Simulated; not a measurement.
# SOK3, PBE: a self-consistent calculation at fixed positions

Program: an electronic-structure code (development build), plane waves with its own PAW datasets. The cell is a known structure type with other elements put in, then strained and with its atoms displaced. It was generated, and needn't be a real material.

## Input

Lengths are in Å, energies in eV and positions fractional. Keys for the starting density, mixing and convergence are left out.

```yaml
crystal:
  lattice:
    - [5.003416, -0.005045, 0.053097]
    - [-0.005045, 5.12476, 0.111741]
    - [0.053097, 0.111741, 5.150883]
  atoms:
    - { symbol: S, position: [0.958306, 0.984775, 0.993676] }
    - { symbol: O, position: [0.542935, 0.490769, 0.471299] }
    - { symbol: K, position: [0.460512, 0.488871, 0.99721] }
    - { symbol: K, position: [0.993412, 0.488891, 0.519009] }
    - { symbol: K, position: [0.51372, 0.99227, 0.491032] }
kpoints:
  mp_grid: { grid: [4, 4, 4], shift: [0.0, 0.5, 0.5] }
magnetization:
  spin_polarized: false
scf:
  occupations: { method: fermi_dirac }
  lower_state_search: "off"
hamiltonian:
  pseudopotentials: { kind: paw }
  xc: pbe
basis:
  ecutwfc: 420
```

## Result

- Free energy: -6084.6686 eV per cell, -1216.9337 eV per atom (its zero depends on the PAW datasets)
- Energy extrapolated to zero smearing: -6084.5500 eV per cell
- Valence electrons: 39
- k-points at the start of the run: 32
- Spin: not polarised

Electrons near each atom are the smooth valence density's integral over a sphere (radii in Å: S 1.32, O 0.95, K 1.40). The spheres may overlap, only waves up to 11 Å⁻¹ are summed, and the values aren't ionic charges.

| Atom | Electrons |
|---|---|
| S 1 | 5.11 |
| O 2 | 5.52 |
| K 3 | 7.88 |
| K 4 | 7.94 |
| K 5 | 7.89 |

Long-wave Fourier components of the smooth valence density, as its integral over the cell times exp(-iG·r), in electrons:

| h k l | d, Å | Re | Im |
|---|---|---|---|
| 0 0 1 | 5.146 | -7.86 | -0.27 |
| 0 1 0 | 5.121 | -7.99 | -0.51 |
| 1 0 0 | 5.003 | -7.71 | 1.93 |
| 0 1 1 | 3.712 | 2.76 | 0.27 |
| 1 0 1 | 3.625 | 2.87 | -0.66 |
| 1 -1 0 | 3.583 | 2.41 | 0.93 |
| 1 1 0 | 3.574 | 2.18 | 1.56 |
| 0 1 -1 | 3.554 | 2.60 | 0.41 |
| 1 0 -1 | 3.550 | 2.32 | -4.51 |
| 1 1 1 | 3.000 | 12.8 | 2.86 |
| 1 -1 -1 | 2.962 | 13.4 | 2.80 |
| 1 -1 1 | 2.920 | 12.7 | 1.00 |
| 1 1 -1 | 2.875 | 12.5 | 4.51 |
| 0 0 2 | 2.573 | 18.4 | 1.17 |

This state isn't known to be the ground state.
